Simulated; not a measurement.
# Ni2Se4, PBEsol: a self-consistent calculation at fixed positions

Program: an electronic-structure code (development build), plane waves with its own PAW datasets. The cell is a known structure type with other elements put in, at an estimated volume. It was generated, and needn't be a real material.

## Input

Lengths are in Å, energies in eV and positions fractional. Keys for the starting density, mixing and convergence are left out.

```yaml
crystal:
  lattice:
    - [4.76014284, 0.0, 0.0]
    - [0.0, 5.74398243, 0.0]
    - [0.0, 0.0, 3.56088787]
  atoms:
    - { symbol: Ni, position: [0.0, 0.0, 0.0], spin: 2, spin_axis: [-0.27254, 0.48367, 0.83174] }
    - { symbol: Ni, position: [0.5, 0.5, 0.5], spin: 2, spin_axis: [-0.85374, -0.26453, -0.44849] }
    - { symbol: Se, position: [0.2148, 0.3692, 0.0] }
    - { symbol: Se, position: [0.7852, 0.6308, 0.0] }
    - { symbol: Se, position: [0.7148, 0.1308, 0.5] }
    - { symbol: Se, position: [0.2852, 0.8692, 0.5] }
kpoints:
  mp_grid: { grid: [4, 3, 5], shift: [0.0, 0.5, 0.0] }
magnetization:
  noncollinear: true
  spin_orbit: false
scf:
  occupations: { method: cold, width: 0.2184 }
hamiltonian:
  pseudopotentials: { kind: paw }
  xc: pbesol
basis:
  ecutwfc: 420
```

## Result

- Free energy: -33308.4042 eV per cell, -5551.4007 eV per atom (its zero depends on the PAW datasets)
- Energy extrapolated to zero smearing: -33308.4003 eV per cell
- Valence electrons: 100
- k-points at the start of the run: 18
- Spin: spinor wavefunctions, with every site's spin moment under 0.01 μB

Electrons near each atom are the smooth valence density's integral over a sphere (radii in Å: Ni 1.38, Se 1.40). The spheres may overlap, only waves up to 11 Å⁻¹ are summed, and the values aren't ionic charges.

| Atom | Electrons |
|---|---|
| Ni 1 | 18.13 |
| Ni 2 | 18.13 |
| Se 3 | 15.12 |
| Se 4 | 15.12 |
| Se 5 | 15.12 |
| Se 6 | 15.12 |

Long-wave Fourier components of the smooth valence density, as its integral over the cell times exp(-iG·r), in electrons:

| h k l | d, Å | Re | Im |
|---|---|---|---|
| 1 1 0 | 3.665 | 22.3 | 0.00 |
| 1 -1 0 | 3.665 | 22.3 | 0.00 |
| 0 1 1 | 3.026 | -2.26 | 0.00 |
| 0 1 -1 | 3.026 | -2.26 | 0.00 |
| 0 2 0 | 2.872 | 23.6 | 0.00 |
| 1 0 1 | 2.851 | 35.7 | 0.00 |
| 1 0 -1 | 2.851 | 35.7 | 0.00 |
| 1 1 1 | 2.554 | -27.6 | 0.00 |
| 1 1 -1 | 2.554 | -27.6 | 0.00 |
| 1 -1 1 | 2.554 | 27.6 | 0.00 |
| 1 -1 -1 | 2.554 | 27.6 | 0.00 |
| 1 2 0 | 2.459 | 36.6 | 0.00 |
| 1 -2 0 | 2.459 | -36.6 | 0.00 |
| 2 0 0 | 2.380 | -9.36 | 0.00 |

This state isn't known to be the ground state.
